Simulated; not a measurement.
# Ni8Zn8, PBE: a self-consistent calculation at fixed positions

Program: an electronic-structure code (development build), plane waves with its own PAW datasets. The cell is strained, with displaced atoms. It was generated, and needn't be a real material.

## Input

Lengths are in Å, energies in eV and positions fractional. Keys for the starting density, mixing and convergence are left out.

```yaml
crystal:
  lattice:
    - [5.887823, 0.053761, 0.036085]
    - [3.015715, 5.852657, 2.865271]
    - [0.036085, -0.086201, 5.866859]
  atoms:
    - { symbol: Ni, position: [0.998677, 0.992793, 0.001755] }
    - { symbol: Ni, position: [0.472098, 0.035416, 0.982215] }
    - { symbol: Ni, position: [0.492975, 0.992082, 0.499549] }
    - { symbol: Ni, position: [0.221067, 0.521845, 0.243847] }
    - { symbol: Ni, position: [0.984196, 0.023458, 0.510143] }
    - { symbol: Ni, position: [0.746799, 0.512636, 0.227342] }
    - { symbol: Ni, position: [0.788254, 0.476267, 0.771535] }
    - { symbol: Ni, position: [0.245378, 0.515349, 0.735308] }
    - { symbol: Zn, position: [0.126894, 0.276204, 0.133851] }
    - { symbol: Zn, position: [0.623761, 0.238834, 0.111254] }
    - { symbol: Zn, position: [0.624849, 0.241752, 0.626701] }
    - { symbol: Zn, position: [0.414484, 0.725302, 0.403042] }
    - { symbol: Zn, position: [0.129119, 0.244031, 0.629238] }
    - { symbol: Zn, position: [0.918028, 0.76031, 0.366402] }
    - { symbol: Zn, position: [0.866371, 0.75746, 0.872144] }
    - { symbol: Zn, position: [0.367875, 0.743743, 0.852593] }
kpoints:
  mp_grid: { grid: [4, 3, 4], shift: [0.5, 0.5, 0.5] }
magnetization:
  spin_polarized: false
scf:
  occupations: { method: fermi_dirac }
  lower_state_search: "off"
hamiltonian:
  pseudopotentials: { kind: paw }
  xc: pbe
basis:
  ecutwfc: 420
```

## Result

- Free energy: -73272.3174 eV per cell, -4579.5198 eV per atom (its zero depends on the PAW datasets)
- Energy extrapolated to zero smearing: -73272.1449 eV per cell
- Valence electrons: 240
- k-points at the start of the run: 24
- Spin: not polarised

Electrons near each atom are the smooth valence density's integral over a sphere (radii in Å: Ni 1.38, Zn 1.40). The spheres may overlap, only waves up to 11 Å⁻¹ are summed, and the values aren't ionic charges.

| Atom | Electrons |
|---|---|
| Ni 1 | 17.70 |
| Ni 2 | 17.67 |
| Ni 3 | 17.71 |
| Ni 4 | 17.78 |
| Ni 5 | 17.73 |
| Ni 6 | 17.64 |
| Ni 7 | 17.68 |
| Ni 8 | 17.79 |
| Zn 9 | 11.65 |
| Zn 10 | 11.57 |
| Zn 11 | 11.59 |
| Zn 12 | 11.50 |
| Zn 13 | 11.68 |
| Zn 14 | 11.61 |
| Zn 15 | 11.62 |
| Zn 16 | 11.58 |

Long-wave Fourier components of the smooth valence density, as its integral over the cell times exp(-iG·r), in electrons:

| h k l | d, Å | Re | Im |
|---|---|---|---|
| 0 1 0 | 5.866 | -1.09 | -1.79 |
| 0 0 1 | 5.309 | 2.02 | 5.27 |
| 1 1 0 | 5.301 | -1.47 | 3.62 |
| 1 0 0 | 5.223 | 6.87 | -2.48 |
| 0 1 1 | 5.185 | -0.80 | 0.85 |
| 1 1 1 | 4.181 | -0.49 | 4.17 |
| 1 0 -1 | 4.129 | 0.67 | 5.92 |
| 1 1 -1 | 3.431 | -5.76 | -0.87 |
| 1 0 1 | 3.418 | 3.37 | 1.78 |
| 1 2 1 | 3.392 | 4.89 | 9.02 |
| 1 -1 -1 | 3.324 | 1.36 | -9.66 |
| 0 1 -1 | 3.299 | -6.63 | -7.20 |
| 1 2 0 | 3.286 | -1.96 | 7.90 |
| 1 -1 0 | 3.230 | -8.75 | 0.46 |

This state isn't known to be the ground state.
